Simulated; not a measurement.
# Cu4Y2, PBE: a self-consistent calculation at fixed positions

Program: an electronic-structure code (development build), plane waves with its own PAW datasets. The cell is strained, with displaced atoms. It was generated, and needn't be a real material.

## Input

Lengths are in Å, energies in eV and positions fractional. Keys for the starting density, mixing and convergence are left out.

```yaml
crystal:
  lattice:
    - [-2.221674, 3.482511, 3.718016]
    - [4.444951, -0.002371, 0.003183]
    - [2.217881, 3.519138, -3.754814]
  atoms:
    - { symbol: Cu, position: [0.223199, 0.131701, 0.915055] }
    - { symbol: Cu, position: [0.595688, 0.159798, 0.287275] }
    - { symbol: Cu, position: [0.806093, 0.86245, 0.092116] }
    - { symbol: Cu, position: [0.376787, 0.851247, 0.703529] }
    - { symbol: "Y", position: [0.801391, 0.572403, 0.69324] }
    - { symbol: "Y", position: [0.223638, 0.447262, 0.300761] }
kpoints:
  mp_grid: { grid: [4, 5, 4], shift: [0.5, 0.5, 0.0] }
magnetization:
  spin_polarized: false
scf:
  occupations: { method: fermi_dirac }
  lower_state_search: "off"
hamiltonian:
  pseudopotentials: { kind: paw }
  xc: pbe
basis:
  ecutwfc: 420
```

## Result

- Free energy: -34199.3474 eV per cell, -5699.8912 eV per atom (its zero depends on the PAW datasets)
- Energy extrapolated to zero smearing: -34199.2774 eV per cell
- Valence electrons: 98
- k-points at the start of the run: 40
- Spin: not polarised

Electrons near each atom are the smooth valence density's integral over a sphere (radii in Å: Cu 1.40, Y 1.40). The spheres may overlap, only waves up to 11 Å⁻¹ are summed, and the values aren't ionic charges.

| Atom | Electrons |
|---|---|
| Cu 1 | 18.54 |
| Cu 2 | 18.50 |
| Cu 3 | 18.47 |
| Cu 4 | 18.51 |
| Y 5 | 8.82 |
| Y 6 | 8.84 |

Long-wave Fourier components of the smooth valence density, as its integral over the cell times exp(-iG·r), in electrons:

| h k l | d, Å | Re | Im |
|---|---|---|---|
| 0 0 1 | 5.137 | 14.9 | -1.03 |
| 1 0 0 | 5.084 | -13.8 | -3.44 |
| 0 1 0 | 3.823 | 27.1 | 0.53 |
| 1 -1 -1 | 3.818 | 20.2 | 0.53 |
| 1 -1 0 | 3.754 | -0.13 | -6.88 |
| 0 1 1 | 3.751 | -0.25 | 0.09 |
| 1 0 -1 | 3.738 | -11.4 | -1.18 |
| 1 0 1 | 3.501 | 35.5 | 1.07 |
| 0 1 -1 | 2.658 | 28.2 | -1.42 |
| 1 -1 -2 | 2.654 | 23.1 | 0.98 |
| 1 1 0 | 2.642 | -17.9 | 1.97 |
| 2 -1 -1 | 2.640 | -18.3 | 4.50 |
| 1 -1 1 | 2.590 | 33.8 | -3.62 |
| 0 1 2 | 2.586 | 32.3 | -0.95 |

This state isn't known to be the ground state.
